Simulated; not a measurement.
# Os6P12, a composed functional: a self-consistent calculation at fixed positions

Program: an electronic-structure code (development build), plane waves with its own PAW datasets. The cell is a slab in vacuum. It was generated, and needn't be a real material.

## Input

Lengths are in Å, energies in eV and positions fractional. Keys for the starting density, mixing and convergence are left out.

```yaml
crystal:
  lattice:
    - [5.992202, 0.0, 0.0]
    - [-0.002665, 2.973908, 0.0]
    - [0.0, 0.0, 28.278659]
  atoms:
    - { symbol: Os, position: [0.017988, 0.980168, 0.0479] }
    - { symbol: Os, position: [0.004139, 0.021715, 0.231552] }
    - { symbol: Os, position: [0.982704, 0.987087, 0.416332] }
    - { symbol: Os, position: [0.50185, 0.495207, 0.144071] }
    - { symbol: Os, position: [0.508146, 0.524346, 0.322121] }
    - { symbol: Os, position: [0.515614, 0.485257, 0.506983] }
    - { symbol: P, position: [0.36254, 0.007695, 0.073841] }
    - { symbol: P, position: [0.385942, 0.995804, 0.264719] }
    - { symbol: P, position: [0.366986, 0.009301, 0.44915] }
    - { symbol: P, position: [0.617782, 0.978601, 0.013064] }
    - { symbol: P, position: [0.61948, 0.000978, 0.199552] }
    - { symbol: P, position: [0.62462, 0.0446, 0.389543] }
    - { symbol: P, position: [0.123173, 0.490851, 0.169407] }
    - { symbol: P, position: [0.132987, 0.47131, 0.351822] }
    - { symbol: P, position: [0.135321, 0.503828, 0.534296] }
    - { symbol: P, position: [0.868553, 0.482653, 0.109644] }
    - { symbol: P, position: [0.877238, 0.50372, 0.292022] }
    - { symbol: P, position: [0.881332, 0.470976, 0.483113] }
kpoints:
  mp_grid: { grid: [3, 6, 1], shift: [0.5, 0.0, 0.0] }
magnetization:
  spin_polarized: false
scf:
  occupations: { method: fermi_dirac }
  lower_state_search: "off"
hamiltonian:
  pseudopotentials: { kind: paw }
  xc:
    exchange: { pbe: { weight: 1.0, kappa: 1.238, mu: 0.1043 } }
    correlation: pbe
basis:
  ecutwfc: 420
```

## Result

- Free energy: -76058.8809 eV per cell, -4225.4934 eV per atom (its zero depends on the PAW datasets)
- Energy extrapolated to zero smearing: -76058.7686 eV per cell
- Valence electrons: 156
- k-points at the start of the run: 10
- Spin: not polarised

Electrons near each atom are the smooth valence density's integral over a sphere (radii in Å: Os 1.40, P 1.39). The spheres may overlap, only waves up to 11 Å⁻¹ are summed, and the values aren't ionic charges.

| Atom | Electrons |
|---|---|
| Os 1 | 14.89 |
| Os 2 | 15.13 |
| Os 3 | 15.05 |
| Os 4 | 15.21 |
| Os 5 | 15.22 |
| Os 6 | 14.98 |
| P 7 | 4.84 |
| P 8 | 4.98 |
| P 9 | 4.83 |
| P 10 | 4.19 |
| P 11 | 5.09 |
| P 12 | 4.83 |
| P 13 | 4.90 |
| P 14 | 4.70 |
| P 15 | 4.52 |
| P 16 | 4.74 |
| P 17 | 4.93 |
| P 18 | 5.04 |

Long-wave Fourier components of the smooth valence density, as the integral over the cell of the density times exp(-iG·r), in electrons:

| h k l | d, Å | Re | Im |
|---|---|---|---|
| 0 0 1 | 28.279 | -15.6 | -87.2 |
| 0 0 2 | 14.139 | 13.2 | -4.84 |
| 0 0 3 | 9.426 | -14.3 | -20.7 |
| 0 0 4 | 7.070 | 13.2 | -6.90 |
| 1 0 0 | 5.992 | -0.40 | 1.11 |
| 1 0 1 | 5.862 | 9.50 | -1.62 |
| 1 0 -1 | 5.862 | 7.47 | 0.47 |
| 0 0 5 | 5.656 | -9.29 | -8.31 |
| 1 0 2 | 5.517 | -1.30 | 2.96 |
| 1 0 -2 | 5.517 | 5.22 | -2.04 |
| 1 0 3 | 5.057 | 11.6 | -6.56 |
| 1 0 -3 | 5.057 | 8.93 | 8.17 |
| 0 0 6 | 4.713 | 9.47 | -10.4 |
| 1 0 4 | 4.571 | 3.79 | 9.27 |

This state isn't known to be the ground state.
